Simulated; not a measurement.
# Rb2TeCl6, PBE: a self-consistent calculation at fixed positions

Program: an electronic-structure code (development build), plane waves with its own PAW datasets. The cell is strained, with displaced atoms. It was generated, and needn't be a real material.

## Input

Lengths are in Å, energies in eV and positions fractional. Keys for the starting density, mixing and convergence are left out.

```yaml
crystal:
  lattice:
    - [0.008942, 5.188834, 5.197273]
    - [5.192744, 0.033749, 5.172466]
    - [5.19582, 5.167102, 0.030673]
  atoms:
    - { symbol: Rb, position: [0.226358, 0.297818, 0.228035] }
    - { symbol: Rb, position: [0.755863, 0.746782, 0.729801] }
    - { symbol: Te, position: [0.997238, 0.010559, 0.006814] }
    - { symbol: Cl, position: [0.803677, 0.213063, 0.216484] }
    - { symbol: Cl, position: [0.249884, 0.754604, 0.219319] }
    - { symbol: Cl, position: [0.210884, 0.782947, 0.782516] }
    - { symbol: Cl, position: [0.72143, 0.255526, 0.780631] }
    - { symbol: Cl, position: [0.223314, 0.257967, 0.751478] }
    - { symbol: Cl, position: [0.760734, 0.742918, 0.253898] }
kpoints:
  mp_grid: { grid: [3, 3, 3], shift: [0.0, 0.5, 0.5] }
magnetization:
  spin_polarized: false
scf:
  occupations: { method: fermi_dirac }
  lower_state_search: "off"
hamiltonian:
  pseudopotentials: { kind: paw }
  xc: pbe
basis:
  ecutwfc: 420
```

## Result

- Free energy: -20001.4407 eV per cell, -2222.3823 eV per atom (its zero depends on the PAW datasets)
- Energy extrapolated to zero smearing: -20001.4407 eV per cell
- Valence electrons: 76
- k-points at the start of the run: 14
- Spin: not polarised

Electrons near each atom are the smooth valence density's integral over a sphere (radii in Å: Rb 1.40, Te 1.40, Cl 1.28). The spheres may overlap, only waves up to 11 Å⁻¹ are summed, and the values aren't ionic charges.

| Atom | Electrons |
|---|---|
| Rb 1 | 7.44 |
| Rb 2 | 7.43 |
| Te 3 | 14.31 |
| Cl 4 | 6.44 |
| Cl 5 | 6.25 |
| Cl 6 | 6.32 |
| Cl 7 | 6.20 |
| Cl 8 | 6.23 |
| Cl 9 | 6.20 |

Long-wave Fourier components of the smooth valence density, as the integral over the cell of the density times exp(-iG·r), in electrons:

| h k l | d, Å | Re | Im |
|---|---|---|---|
| 1 1 1 | 6.002 | 18.0 | -0.88 |
| 1 0 0 | 5.988 | 18.4 | 0.14 |
| 0 0 1 | 5.955 | 18.1 | -0.45 |
| 0 1 0 | 5.950 | 13.1 | -0.44 |
| 0 1 1 | 5.190 | 11.8 | -2.02 |
| 1 1 0 | 5.169 | 10.8 | 0.24 |
| 1 0 1 | 5.161 | 11.0 | -3.90 |
| 2 1 1 | 3.672 | 12.1 | -2.41 |
| 1 2 1 | 3.664 | 12.1 | -2.47 |
| 1 1 2 | 3.664 | 12.7 | 0.29 |
| 1 0 -1 | 3.660 | 12.8 | 0.41 |
| 1 -1 0 | 3.655 | 12.6 | 2.66 |
| 0 1 -1 | 3.633 | 11.6 | -2.76 |
| 1 2 2 | 3.133 | 5.93 | -1.85 |

This state isn't known to be the ground state.
